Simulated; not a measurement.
# Ni4Si4, PBE with spin-orbit coupling: a self-consistent calculation at fixed positions

Program: an electronic-structure code (development build), plane waves with its own PAW datasets. The cell is a known structure type with other elements put in, then strained and with its atoms displaced. It was generated, and needn't be a real material.

## Input

Lengths are in Å, energies in eV and positions fractional. Keys for the starting density, mixing and convergence are left out.

```yaml
crystal:
  lattice:
    - [5.591081, 0.037905, 0.056739]
    - [0.0351, 5.217078, 0.070875]
    - [0.033471, 0.045151, 3.310566]
  atoms:
    - { symbol: Ni, position: [0.186616, 0.997003, 0.273738], spin: 2, spin_axis: [0.01011, 0.01364, 0.99986] }
    - { symbol: Ni, position: [0.80829, 0.974103, 0.798315], spin: 2, spin_axis: [0.01011, 0.01364, 0.99986] }
    - { symbol: Ni, position: [0.67679, 0.509069, 0.714325], spin: 2, spin_axis: [0.01011, 0.01364, 0.99986] }
    - { symbol: Ni, position: [0.335283, 0.501654, 0.289007], spin: 2, spin_axis: [0.01011, 0.01364, 0.99986] }
    - { symbol: Si, position: [0.58024, 0.168876, 0.242855] }
    - { symbol: Si, position: [0.417745, 0.820099, 0.775136] }
    - { symbol: Si, position: [0.081409, 0.301661, 0.738715] }
    - { symbol: Si, position: [0.919227, 0.722241, 0.232353] }
kpoints:
  mp_grid: { grid: [3, 4, 5], shift: [0.5, 0.0, 0.0] }
magnetization:
  noncollinear: true
  spin_orbit: true
scf:
  occupations: { method: gaussian, width: 0.0265 }
hamiltonian:
  pseudopotentials: { kind: paw_fr }
  xc: pbe
basis:
  ecutwfc: 420
```

## Result

- Free energy: -25906.0694 eV per cell, -3238.2587 eV per atom (its zero depends on the PAW datasets)
- Energy extrapolated to zero smearing: -25906.0688 eV per cell
- Valence electrons: 88
- k-points at the start of the run: 60
- Spin: spinor wavefunctions, with every site's spin moment under 0.01 μB

Electrons near each atom are the smooth valence density's integral over a sphere (radii in Å: Ni 1.38, Si 1.40). The spheres may overlap, only waves up to 11 Å⁻¹ are summed, and the values aren't ionic charges.

| Atom | Electrons |
|---|---|
| Ni 1 | 18.47 |
| Ni 2 | 18.55 |
| Ni 3 | 18.18 |
| Ni 4 | 18.19 |
| Si 5 | 3.83 |
| Si 6 | 3.91 |
| Si 7 | 3.58 |
| Si 8 | 4.11 |

Long-wave Fourier components of the smooth valence density, as its integral over the cell times exp(-iG·r), in electrons:

| h k l | d, Å | Re | Im |
|---|---|---|---|
| 1 0 0 | 5.590 | -3.45 | 0.76 |
| 0 1 0 | 5.215 | 0.90 | 4.25 |
| 1 1 0 | 3.838 | 20.5 | 0.20 |
| 1 -1 0 | 3.789 | 26.0 | -0.91 |
| 0 0 1 | 3.309 | -4.15 | -0.45 |
| 1 0 1 | 2.873 | -41.5 | 6.04 |
| 0 1 1 | 2.829 | 5.96 | -0.20 |
| 1 0 -1 | 2.823 | 48.2 | 5.45 |
| 2 0 0 | 2.795 | -31.4 | 0.51 |
| 0 1 -1 | 2.761 | 10.4 | 1.49 |
| 0 2 0 | 2.608 | 47.9 | 3.00 |
| 1 1 1 | 2.549 | -2.07 | 1.23 |
| 1 -1 -1 | 2.500 | 0.55 | 3.35 |
| 1 -1 1 | 2.485 | -3.97 | 5.93 |

This state isn't known to be the ground state.
